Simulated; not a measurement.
# Ti2P2, LDA +U: a self-consistent calculation at fixed positions

Program: an electronic-structure code (development build), plane waves with its own PAW datasets. The cell is a known structure type with other elements put in, at an estimated volume. It was generated, and needn't be a real material.

## Input

Lengths are in Å, energies in eV and positions fractional. Keys for the starting density, mixing and convergence are left out.

```yaml
crystal:
  lattice:
    - [2.50512566, 2.50512566, 0.0]
    - [-2.50512566, 2.50512566, 0.0]
    - [0.0, 0.0, 5.01025133]
  symmetry: { detect: false, time_reversal: true }
  atoms:
    - { symbol: Ti, position: [0.0, 0.0, 0.0], spin: 1.0 }
    - { symbol: Ti, position: [0.5, 0.5, 0.5], spin: 1.0 }
    - { symbol: P, position: [0.0, 0.0, 0.5] }
    - { symbol: P, position: [0.5, 0.5, 0.0] }
kpoints:
  mp_grid: { grid: [5, 5, 4], shift: [0.0, 0.0, 0.5] }
magnetization:
  spin_polarized: true
scf:
  occupations: { method: fermi_dirac, width: 0.0785 }
hamiltonian:
  pseudopotentials: { kind: paw }
  xc: lda
  hubbard:
    projectors: all-electron-ortho-atomic
    sites: [{ species: Ti, l: d, u_eff: 3.51 }]
basis:
  ecutwfc: 420
```

## Result

- Free energy: -6350.1175 eV per cell, -1587.5294 eV per atom (its zero depends on the PAW datasets)
- Energy extrapolated to zero smearing: -6350.1031 eV per cell
- Valence electrons: 34
- k-points at the start of the run: 50
- Spin: collinear
- Total spin moment of the cell: about 0.8 μB

Electrons near each atom are the smooth valence density's integral over a sphere (radii in Å: Ti 1.40, P 1.39). The spheres may overlap, only waves up to 11 Å⁻¹ are summed, and the values aren't ionic charges. The spin moments are the program's own, from other spheres that don't overlap.

| Atom | Electrons | Spin moment, μB |
|---|---|---|
| Ti 1 | 11.01 | -0.08 |
| Ti 2 | 11.05 | 0.74 |
| P 3 | 4.89 | -0.02 |
| P 4 | 4.88 | -0.01 |

Long-wave Fourier components of the smooth valence density, as the integral over the cell of the density times exp(-iG·r), in electrons:

| h k l | d, Å | Re | Im |
|---|---|---|---|
| 0 0 1 | 5.010 | -0.02 | 0.00 |
| 0 1 0 | 3.543 | -0.04 | 0.00 |
| 1 0 0 | 3.543 | -0.04 | 0.00 |
| 0 1 1 | 2.893 | 10.7 | 0.00 |
| 0 1 -1 | 2.893 | 10.7 | 0.00 |
| 1 0 1 | 2.893 | 10.7 | 0.00 |
| 1 0 -1 | 2.893 | 10.7 | 0.00 |
| 0 0 2 | 2.505 | 14.5 | 0.00 |
| 1 1 0 | 2.505 | 14.6 | 0.00 |
| 1 -1 0 | 2.505 | 14.5 | 0.00 |
| 1 1 1 | 2.241 | -0.06 | 0.00 |
| 1 1 -1 | 2.241 | -0.18 | 0.00 |
| 0 1 2 | 2.045 | 0.03 | 0.00 |
| 0 1 -2 | 2.045 | -0.04 | 0.00 |

This state isn't known to be the ground state.
